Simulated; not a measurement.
# S2Er2, PBE +U: a self-consistent calculation at fixed positions

Program: an electronic-structure code (development build), plane waves with its own PAW datasets. The cell is a known structure type with other elements put in, at an estimated volume. It was generated, and needn't be a real material.

## Input

Lengths are in Å, energies in eV and positions fractional. Keys for the starting density, mixing and convergence are left out.

```yaml
crystal:
  lattice:
    - [2.674271, 5.348542, 2.674271]
    - [2.674271, 0.0, 2.674271]
    - [-2.674271, 0.0, 2.674271]
  atoms:
    - { symbol: S, position: [0.0, 0.5, 0.5] }
    - { symbol: S, position: [0.5, 0.5, 0.0] }
    - { symbol: Er, position: [0.0, 0.0, 0.0], spin: 3.0 }
    - { symbol: Er, position: [0.5, 0.0, 0.5], spin: 3.0 }
kpoints:
  mp_grid: { grid: [4, 6, 5], shift: [0.5, 0.5, 0.5] }
magnetization:
  spin_polarized: true
scf:
  occupations: { method: cold, width: 0.056 }
hamiltonian:
  pseudopotentials: { kind: paw }
  xc: pbe
  hubbard:
    projectors: all-electron-ortho-atomic
    sites: [{ species: Er, l: f, u_eff: 6.55 }]
basis:
  ecutwfc: 420
```

## Result

- Free energy: -25984.7423 eV per cell, -6496.1856 eV per atom (its zero depends on the PAW datasets)
- Energy extrapolated to zero smearing: -25984.7423 eV per cell
- Valence electrons: 56
- k-points at the start of the run: 60 (the crystal's symmetry wasn't imposed)
- Spin: collinear
- Total spin moment of the cell: about 4.9 μB

Electrons near each atom are the smooth valence density's integral over a sphere (radii in Å: S 1.32, Er 1.40). The spheres may overlap, only waves up to 11 Å⁻¹ are summed, and the values aren't ionic charges. The spin moments are the program's own, from other spheres that don't overlap.

| Atom | Electrons | Spin moment, μB |
|---|---|---|
| S 1 | 5.62 | -0.02 |
| S 2 | 5.61 | -0.01 |
| Er 3 | 20.01 | 2.94 |
| Er 4 | 20.32 | 2.04 |

Long-wave Fourier components of the smooth valence density, as its integral over the cell times exp(-iG·r), in electrons:

| h k l | d, Å | Re | Im |
|---|---|---|---|
| 1 0 0 | 5.348 | -0.21 | 0.00 |
| 1 1 0 | 3.782 | -0.26 | 0.00 |
| 0 0 1 | 3.782 | -0.26 | 0.00 |
| 0 1 0 | 3.088 | 24.0 | 0.00 |
| 1 0 1 | 3.088 | 23.9 | 0.00 |
| 1 0 -1 | 3.088 | 24.0 | 0.00 |
| 2 1 0 | 3.088 | 24.0 | 0.00 |
| 1 1 -1 | 2.674 | 31.1 | 0.00 |
| 1 1 1 | 2.674 | 31.1 | 0.00 |
| 2 0 0 | 2.674 | 31.1 | 0.00 |
| 0 1 -1 | 2.392 | -0.30 | 0.00 |
| 0 1 1 | 2.392 | -0.31 | 0.00 |
| 2 1 1 | 2.392 | -0.30 | 0.00 |
| 2 1 -1 | 2.392 | -0.31 | 0.00 |

A later search on this cell and these settings reached a lower state, so the state above isn't the ground state. An open f shell has many self-consistent states, and a run often ends in a higher one.
